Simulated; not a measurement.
# PRh2, PBE: a self-consistent calculation at fixed positions

Program: an electronic-structure code (development build), plane waves with its own PAW datasets. The cell is strained, with displaced atoms. It was generated, and needn't be a real material.

## Input

Lengths are in Å, energies in eV and positions fractional. Keys for the starting density, mixing and convergence are left out.

```yaml
crystal:
  lattice:
    - [0.031972, 2.791341, 2.826573]
    - [2.699122, 0.048595, 2.80995]
    - [2.65773, 2.733326, 0.089987]
  atoms:
    - { symbol: P, position: [0.970936, 0.973754, 0.06927] }
    - { symbol: Rh, position: [0.186913, 0.298893, 0.264781] }
    - { symbol: Rh, position: [0.710568, 0.801916, 0.714313] }
kpoints:
  mp_grid: { grid: [6, 6, 6], shift: [0.5, 0.5, 0.0] }
magnetization:
  spin_polarized: false
scf:
  occupations: { method: methfessel_paxton, width: 0.2055 }
  lower_state_search: "off"
hamiltonian:
  pseudopotentials: { kind: paw }
  xc: pbe
basis:
  ecutwfc: 420
```

## Result

- Free energy: -13562.3927 eV per cell, -4520.7976 eV per atom (its zero depends on the PAW datasets)
- Energy extrapolated to zero smearing: -13562.3921 eV per cell
- Valence electrons: 39
- k-points at the start of the run: 108
- Spin: not polarised

Electrons near each atom are the smooth valence density's integral over a sphere (radii in Å: P 1.39, Rh 1.40). The spheres may overlap, only waves up to 11 Å⁻¹ are summed, and the values aren't ionic charges.

| Atom | Electrons |
|---|---|
| P 1 | 6.23 |
| Rh 2 | 16.80 |
| Rh 3 | 16.93 |

Long-wave Fourier components of the smooth valence density, as the integral over the cell of the density times exp(-iG·r), in electrons:

| h k l | d, Å | Re | Im |
|---|---|---|---|
| 1 1 1 | 3.209 | 3.71 | -0.06 |
| 1 0 0 | 3.159 | 3.50 | 0.89 |
| 0 1 0 | 3.136 | 2.06 | 0.26 |
| 0 0 1 | 3.073 | -1.86 | -1.01 |
| 1 1 0 | 2.771 | -18.5 | 0.48 |
| 1 0 1 | 2.736 | -16.8 | -7.89 |
| 0 1 1 | 2.662 | -17.1 | 4.34 |
| 2 1 1 | 1.986 | 12.5 | 5.08 |
| 1 2 1 | 1.946 | 12.6 | -3.08 |
| 1 -1 0 | 1.912 | 10.1 | 7.37 |
| 0 1 -1 | 1.910 | 11.4 | -4.44 |
| 1 1 2 | 1.904 | 12.0 | 1.53 |
| 1 0 -1 | 1.894 | 11.6 | 3.10 |
| 2 2 1 | 1.693 | -0.03 | 0.04 |

This state isn't known to be the ground state.
